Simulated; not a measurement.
# BaAs2Zn2, PBE: a self-consistent calculation at fixed positions

Program: an electronic-structure code (development build), plane waves with its own PAW datasets. The cell is a known structure type with other elements put in, at an estimated volume. It was generated, and needn't be a real material.

## Input

Lengths are in Å, energies in eV and positions fractional. Keys for the starting density, mixing and convergence are left out.

```yaml
crystal:
  lattice:
    - [0.0, 4.020456, 0.0]
    - [4.020456, 0.0, 0.0]
    - [2.010228, 2.010228, -6.607718]
  atoms:
    - { symbol: Ba, position: [0.0, 0.0, 0.0] }
    - { symbol: As, position: [0.3542, 0.3542, 0.2916] }
    - { symbol: As, position: [0.6458, 0.6458, 0.7084] }
    - { symbol: Zn, position: [0.75, 0.25, 0.5] }
    - { symbol: Zn, position: [0.25, 0.75, 0.5] }
kpoints:
  mp_grid: { grid: [5, 5, 3], shift: [0.0, 0.0, 0.5] }
magnetization:
  spin_polarized: false
scf:
  occupations: { method: fermi_dirac }
  lower_state_search: "off"
hamiltonian:
  pseudopotentials: { kind: paw }
  xc: pbe
basis:
  ecutwfc: 420
```

## Result

- Free energy: -22302.6504 eV per cell, -4460.5301 eV per atom (its zero depends on the PAW datasets)
- Energy extrapolated to zero smearing: -22302.6393 eV per cell
- Valence electrons: 64
- k-points at the start of the run: 24
- Spin: not polarised

Electrons near each atom are the smooth valence density's integral over a sphere (radii in Å: Ba 1.40, As 1.40, Zn 1.40). The spheres may overlap, only waves up to 11 Å⁻¹ are summed, and the values aren't ionic charges.

| Atom | Electrons |
|---|---|
| Ba 1 | 7.37 |
| As 2 | 14.34 |
| As 3 | 14.34 |
| Zn 4 | 11.53 |
| Zn 5 | 11.53 |

Long-wave Fourier components of the smooth valence density, as its integral over the cell times exp(-iG·r), in electrons:

| h k l | d, Å | Re | Im |
|---|---|---|---|
| 0 0 1 | 6.608 | -21.3 | 0.00 |
| 0 1 0 | 3.846 | -9.31 | 0.00 |
| 0 1 1 | 3.846 | -9.31 | 0.00 |
| 1 0 0 | 3.846 | -9.31 | 0.00 |
| 1 0 1 | 3.846 | -9.31 | 0.00 |
| 0 0 2 | 3.304 | 3.04 | 0.00 |
| 0 1 2 | 2.970 | 21.9 | 0.00 |
| 0 1 -1 | 2.970 | 21.9 | 0.00 |
| 1 0 2 | 2.970 | 21.9 | 0.00 |
| 1 0 -1 | 2.970 | 21.9 | 0.00 |
| 1 1 1 | 2.843 | 6.22 | 0.00 |
| 1 -1 0 | 2.843 | 6.22 | 0.00 |
| 1 1 0 | 2.611 | 13.4 | 0.00 |
| 1 1 2 | 2.611 | 13.4 | 0.00 |

This state isn't known to be the ground state.
